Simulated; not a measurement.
# Sn2Er2Pt4Li3PrBi2, r2SCAN: a self-consistent calculation at fixed positions

Program: an electronic-structure code (development build), plane waves with its own PAW datasets. The cell is a stack of two films. It was generated, and needn't be a real material.

## Input

Lengths are in Å, energies in eV and positions fractional. Keys for the starting density, mixing and convergence are left out.

```yaml
crystal:
  lattice:
    - [4.684211, 0.150769, 0.106206]
    - [-0.226549, -7.050628, 0.135061]
    - [0.216308, -0.183064, 9.356311]
  atoms:
    - { symbol: Sn, position: [0.312674, 0.6613, 0.116481] }
    - { symbol: Sn, position: [0.804646, 0.164474, 0.35539] }
    - { symbol: Er, position: [0.316893, 0.165757, 0.119043] }
    - { symbol: Er, position: [0.808924, 0.666095, 0.364382] }
    - { symbol: Pt, position: [0.814282, 0.422696, 0.116249] }
    - { symbol: Pt, position: [0.314801, 0.924758, 0.359542] }
    - { symbol: Pt, position: [0.801114, 0.920488, 0.11858] }
    - { symbol: Pt, position: [0.314187, 0.414496, 0.35649] }
    - { symbol: Li, position: [0.131143, 0.186263, 0.874808] }
    - { symbol: Li, position: [0.140408, 0.898743, 0.58494] }
    - { symbol: Li, position: [0.646517, 0.034505, 0.734819] }
    - { symbol: Pr, position: [0.647058, 0.543693, 0.728848] }
    - { symbol: Bi, position: [0.123107, 0.783523, 0.876631] }
    - { symbol: Bi, position: [0.135523, 0.284516, 0.588373] }
kpoints:
  mp_grid: { grid: [4, 3, 2], shift: [0.0, 0.0, 0.5] }
magnetization:
  spin_polarized: false
scf:
  occupations: { method: fermi_dirac }
  lower_state_search: standard
hamiltonian:
  pseudopotentials: { kind: paw }
  xc: r2scan
basis:
  ecutwfc: 500
```

## Result

- Free energy: -118807.2697 eV per cell, -8486.2335 eV per atom (its zero depends on the PAW datasets)
- Energy extrapolated to zero smearing: -118806.6675 eV per cell
- Valence electrons: 196
- k-points at the start of the run: 12
- Spin: not polarised

Electrons near each atom are the smooth valence density's integral over a sphere (radii in Å: Sn 1.40, Er 1.40, Pt 1.40, Li 1.40, Pr 1.40, Bi 1.40). The spheres may overlap, only waves up to 11 Å⁻¹ are summed, and the values aren't ionic charges.

| Atom | Electrons |
|---|---|
| Sn 1 | 12.37 |
| Sn 2 | 12.29 |
| Er 3 | 20.13 |
| Er 4 | 20.06 |
| Pt 5 | 16.97 |
| Pt 6 | 17.08 |
| Pt 7 | 17.03 |
| Pt 8 | 17.23 |
| Li 9 | 2.72 |
| Li 10 | 3.13 |
| Li 11 | 2.50 |
| Pr 12 | 10.40 |
| Bi 13 | 13.10 |
| Bi 14 | 13.19 |

Long-wave Fourier components of the smooth valence density, as its integral over the cell times exp(-iG·r), in electrons:

| h k l | d, Å | Re | Im |
|---|---|---|---|
| 0 0 1 | 9.343 | 2.94 | -63.6 |
| 0 1 0 | 7.035 | -4.50 | 0.71 |
| 0 1 1 | 5.734 | 4.41 | 1.52 |
| 0 1 -1 | 5.513 | 12.2 | 11.5 |
| 1 0 0 | 4.673 | 9.34 | -9.98 |
| 0 0 2 | 4.672 | -10.3 | -2.23 |
| 1 0 1 | 4.261 | 3.47 | 7.48 |
| 1 0 -1 | 4.102 | -3.69 | -5.61 |
| 1 -1 0 | 4.016 | 15.3 | -16.3 |
| 0 1 2 | 3.967 | -21.9 | -6.26 |
| 0 1 -2 | 3.820 | 31.3 | -3.47 |
| 1 1 0 | 3.780 | -13.2 | -7.84 |
| 1 -1 1 | 3.713 | -11.0 | -9.81 |
| 1 -1 -1 | 3.666 | -6.22 | -7.71 |

This state isn't known to be the ground state.
